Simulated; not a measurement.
# PdCd3N, r2SCAN: a self-consistent calculation at fixed positions

Program: an electronic-structure code (development build), plane waves with its own PAW datasets. The cell is a known structure type with other elements put in, at an estimated volume. It was generated, and needn't be a real material.

## Input

Lengths are in Å, energies in eV and positions fractional. Keys for the starting density, mixing and convergence are left out.

```yaml
crystal:
  lattice:
    - [4.614203, 0.0, 0.0]
    - [0.0, 4.614203, 0.0]
    - [0.0, 0.0, 4.614203]
  atoms:
    - { symbol: Pd, position: [0.0, 0.0, 0.0] }
    - { symbol: Cd, position: [0.0, 0.5, 0.5] }
    - { symbol: Cd, position: [0.5, 0.0, 0.5] }
    - { symbol: Cd, position: [0.5, 0.5, 0.0] }
    - { symbol: "N", position: [0.5, 0.5, 0.5] }
kpoints:
  mp_grid: { grid: [4, 4, 4], shift: [0.0, 0.0, 0.0] }
magnetization:
  spin_polarized: false
scf:
  occupations: { method: fermi_dirac, width: 0.1192 }
  lower_state_search: "off"
hamiltonian:
  pseudopotentials: { kind: paw }
  xc: r2scan
basis:
  ecutwfc: 500
```

## Result

- Free energy: -32173.2546 eV per cell, -6434.6509 eV per atom (its zero depends on the PAW datasets)
- Energy extrapolated to zero smearing: -32173.2213 eV per cell
- Valence electrons: 83
- k-points at the start of the run: 10
- Spin: not polarised

Electrons near each atom are the smooth valence density's integral over a sphere (radii in Å: Pd 1.40, Cd 1.40, N 1.02). The spheres may overlap, only waves up to 11 Å⁻¹ are summed, and the values aren't ionic charges.

| Atom | Electrons |
|---|---|
| Pd 1 | 17.08 |
| Cd 2 | 18.66 |
| Cd 3 | 18.66 |
| Cd 4 | 18.66 |
| N 5 | 4.72 |

Long-wave Fourier components of the smooth valence density, as its integral over the cell times exp(-iG·r), in electrons:

| h k l | d, Å | Re | Im |
|---|---|---|---|
| 0 0 1 | 4.614 | -5.98 | 0.00 |
| 0 1 0 | 4.614 | -5.98 | 0.00 |
| 1 0 0 | 4.614 | -5.98 | 0.00 |
| 0 1 1 | 3.263 | 1.95 | 0.00 |
| 0 1 -1 | 3.263 | 1.95 | 0.00 |
| 1 0 1 | 3.263 | 1.95 | 0.00 |
| 1 0 -1 | 3.263 | 1.95 | 0.00 |
| 1 1 0 | 3.263 | 1.95 | 0.00 |
| 1 -1 0 | 3.263 | 1.95 | 0.00 |
| 1 1 1 | 2.664 | 44.5 | 0.00 |
| 1 1 -1 | 2.664 | 44.5 | 0.00 |
| 1 -1 1 | 2.664 | 44.5 | 0.00 |
| 1 -1 -1 | 2.664 | 44.5 | 0.00 |
| 0 0 2 | 2.307 | 44.2 | 0.00 |

This state isn't known to be the ground state.
